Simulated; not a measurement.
# Ti2Se4, PBE: a self-consistent calculation at fixed positions

Program: an electronic-structure code (development build), plane waves with its own PAW datasets. The cell is a known structure type with other elements put in, then strained and with its atoms displaced. It was generated, and needn't be a real material.

## Input

Lengths are in Å, energies in eV and positions fractional. Keys for the starting density, mixing and convergence are left out.

```yaml
crystal:
  lattice:
    - [3.349363, 0.036006, -0.087391]
    - [-1.643499, 2.854726, 0.082901]
    - [-0.318386, 0.164932, 12.748627]
  atoms:
    - { symbol: Ti, position: [0.036553, 0.037471, 0.244105] }
    - { symbol: Ti, position: [0.992819, 0.993914, 0.735242] }
    - { symbol: Se, position: [0.356914, 0.662304, 0.38752] }
    - { symbol: Se, position: [0.698065, 0.370023, 0.882241] }
    - { symbol: Se, position: [0.350539, 0.684401, 0.112643] }
    - { symbol: Se, position: [0.678567, 0.367489, 0.616696] }
kpoints:
  mp_grid: { grid: [6, 6, 2], shift: [0.5, 0.5, 0.0] }
magnetization:
  spin_polarized: false
scf:
  occupations: { method: fermi_dirac }
  lower_state_search: "off"
hamiltonian:
  pseudopotentials: { kind: paw }
  xc: pbe
basis:
  ecutwfc: 420
```

## Result

- Free energy: -26880.9276 eV per cell, -4480.1546 eV per atom (its zero depends on the PAW datasets)
- Energy extrapolated to zero smearing: -26880.8785 eV per cell
- Valence electrons: 88
- k-points at the start of the run: 36
- Spin: not polarised

Electrons near each atom are the smooth valence density's integral over a sphere (radii in Å: Ti 1.40, Se 1.40). The spheres may overlap, only waves up to 11 Å⁻¹ are summed, and the values aren't ionic charges.

| Atom | Electrons |
|---|---|
| Ti 1 | 11.00 |
| Ti 2 | 11.12 |
| Se 3 | 14.97 |
| Se 4 | 14.93 |
| Se 5 | 15.07 |
| Se 6 | 15.22 |

Long-wave Fourier components of the smooth valence density, as its integral over the cell times exp(-iG·r), in electrons:

| h k l | d, Å | Re | Im |
|---|---|---|---|
| 0 0 1 | 12.732 | -0.72 | 0.64 |
| 0 0 2 | 6.366 | -13.4 | -2.66 |
| 0 0 3 | 4.244 | 1.24 | -1.02 |
| 0 0 4 | 3.183 | -29.2 | 3.64 |
| 1 0 0 | 2.920 | -6.94 | 1.47 |
| 0 1 0 | 2.871 | -10.3 | 1.80 |
| 1 0 -1 | 2.865 | 26.8 | -3.13 |
| 1 -1 0 | 2.863 | -3.78 | 0.03 |
| 1 -1 -1 | 2.828 | -27.5 | 0.02 |
| 1 0 1 | 2.827 | -25.1 | 3.14 |
| 0 1 1 | 2.818 | 21.0 | -2.53 |
| 0 1 -1 | 2.785 | -19.8 | 3.62 |
| 1 -1 1 | 2.759 | 22.3 | -0.42 |
| 1 0 -2 | 2.686 | -14.8 | 1.40 |

This state isn't known to be the ground state.
